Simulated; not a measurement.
# Pt8Ti, PBE: a self-consistent calculation at fixed positions

Program: an electronic-structure code (development build), plane waves with its own PAW datasets. The cell is a crystal's, with a point defect. It was generated, and needn't be a real material.

## Input

Lengths are in Å, energies in eV and positions fractional. Keys for the starting density, mixing and convergence are left out.

```yaml
crystal:
  lattice:
    - [-0.095453, -0.023475, 3.793977]
    - [4.073372, -4.285426, 1.820228]
    - [4.148513, 4.265115, -2.023821]
  atoms:
    - { symbol: Pt, position: [0.321544, 0.003863, 0.656997] }
    - { symbol: Pt, position: [0.345481, 0.329254, 0.999067] }
    - { symbol: Pt, position: [0.687193, 0.995402, 0.339892] }
    - { symbol: Ti, position: [0.663746, 0.666374, 0.011027] }
    - { symbol: Pt, position: [0.999273, 0.001946, 0.003224] }
    - { symbol: Pt, position: [0.996178, 0.319621, 0.319346] }
    - { symbol: Pt, position: [0.30785, 0.676713, 0.328566] }
    - { symbol: Pt, position: [0.994615, 0.681258, 0.658716] }
    - { symbol: Pt, position: [0.654832, 0.327061, 0.67034] }
kpoints:
  mp_grid: { grid: [5, 3, 3], shift: [0.5, 0.5, 0.5] }
magnetization:
  spin_polarized: false
scf:
  occupations: { method: fermi_dirac }
  lower_state_search: "off"
hamiltonian:
  pseudopotentials: { kind: paw }
  xc: pbe
basis:
  ecutwfc: 420
```

## Result

- Free energy: -102686.6587 eV per cell, -11409.6287 eV per atom (its zero depends on the PAW datasets)
- Energy extrapolated to zero smearing: -102686.5383 eV per cell
- Valence electrons: 156
- k-points at the start of the run: 23
- Spin: not polarised

Electrons near each atom are the smooth valence density's integral over a sphere (radii in Å: Pt 1.40, Ti 1.40). The spheres may overlap, only waves up to 11 Å⁻¹ are summed, and the values aren't ionic charges.

| Atom | Electrons |
|---|---|
| Pt 1 | 17.26 |
| Pt 2 | 17.21 |
| Pt 3 | 17.30 |
| Ti 4 | 11.07 |
| Pt 5 | 17.22 |
| Pt 6 | 17.20 |
| Pt 7 | 17.21 |
| Pt 8 | 17.15 |
| Pt 9 | 17.13 |

Long-wave Fourier components of the smooth valence density, as its integral over the cell times exp(-iG·r), in electrons:

| h k l | d, Å | Re | Im |
|---|---|---|---|
| 0 1 0 | 5.931 | 6.83 | -4.72 |
| 0 0 1 | 5.900 | -5.41 | -2.18 |
| 0 1 -1 | 4.263 | -1.72 | -6.06 |
| 0 1 1 | 4.107 | 0.23 | -5.84 |
| 1 0 -1 | 3.509 | -0.07 | 0.59 |
| 1 1 -1 | 3.479 | 3.58 | 1.98 |
| 1 0 0 | 3.448 | 4.34 | -3.44 |
| 1 1 0 | 3.378 | 5.97 | 6.18 |
| 0 2 0 | 2.966 | -3.65 | 3.06 |
| 0 0 2 | 2.950 | -3.30 | -3.16 |
| 1 1 -2 | 2.721 | 1.38 | 2.12 |
| 1 0 -2 | 2.714 | -0.48 | -3.26 |
| 1 -1 -1 | 2.705 | -5.09 | -0.33 |
| 1 -1 0 | 2.697 | -0.78 | -2.22 |

This state isn't known to be the ground state.
